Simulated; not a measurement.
# S2Be2Na2, r2SCAN: a self-consistent calculation at fixed positions

Program: an electronic-structure code (development build), plane waves with its own PAW datasets. The cell is a known structure type with other elements put in, then strained and with its atoms displaced. It was generated, and needn't be a real material.

## Input

Lengths are in Å, energies in eV and positions fractional. Keys for the starting density, mixing and convergence are left out.

```yaml
crystal:
  lattice:
    - [3.890174, 0.045143, 0.037715]
    - [-1.905992, 3.333745, -0.021834]
    - [0.084822, -0.007731, 8.846184]
  atoms:
    - { symbol: S, position: [0.405633, 0.636938, 0.230585] }
    - { symbol: S, position: [0.562351, 0.314133, 0.771848] }
    - { symbol: Be, position: [0.314054, 0.682165, 0.758658] }
    - { symbol: Be, position: [0.701314, 0.395631, 0.253042] }
    - { symbol: Na, position: [0.123678, 0.073348, 0.052895] }
    - { symbol: Na, position: [0.923007, 0.917086, 0.523226] }
kpoints:
  mp_grid: { grid: [5, 5, 2], shift: [0.5, 0.0, 0.5] }
magnetization:
  spin_polarized: false
scf:
  occupations: { method: fermi_dirac }
  lower_state_search: "off"
hamiltonian:
  pseudopotentials: { kind: paw }
  xc: r2scan
basis:
  ecutwfc: 500
```

## Result

- Free energy: -4976.7137 eV per cell, -829.4523 eV per atom (its zero depends on the PAW datasets)
- Energy extrapolated to zero smearing: -4976.6580 eV per cell
- Valence electrons: 34
- k-points at the start of the run: 25
- Spin: not polarised

Electrons near each atom are the smooth valence density's integral over a sphere (radii in Å: S 1.32, Be 1.31, Na 1.40). The spheres may overlap, only waves up to 11 Å⁻¹ are summed, and the values aren't ionic charges.

| Atom | Electrons |
|---|---|
| S 1 | 5.50 |
| S 2 | 5.38 |
| Be 3 | 1.81 |
| Be 4 | 2.11 |
| Na 5 | 8.41 |
| Na 6 | 8.25 |

Long-wave Fourier components of the smooth valence density, as its integral over the cell times exp(-iG·r), in electrons:

| h k l | d, Å | Re | Im |
|---|---|---|---|
| 0 0 1 | 8.845 | 1.07 | -1.59 |
| 0 0 2 | 4.423 | 3.21 | -6.61 |
| 1 0 0 | 3.399 | 4.91 | -2.21 |
| 0 1 0 | 3.356 | 7.99 | 0.04 |
| 1 -1 0 | 3.331 | 13.3 | -2.62 |
| 1 0 1 | 3.190 | -5.69 | -8.74 |
| 1 0 -1 | 3.156 | 1.51 | -6.69 |
| 0 1 -1 | 3.140 | -2.89 | -6.18 |
| 1 -1 1 | 3.136 | 3.53 | -3.46 |
| 0 1 1 | 3.135 | 1.99 | -6.38 |
| 1 -1 -1 | 3.100 | -4.47 | -0.08 |
| 0 0 3 | 2.948 | -4.33 | -2.63 |
| 1 0 2 | 2.716 | 10.5 | -4.84 |
| 1 -1 2 | 2.684 | 10.5 | -7.31 |

This state isn't known to be the ground state.
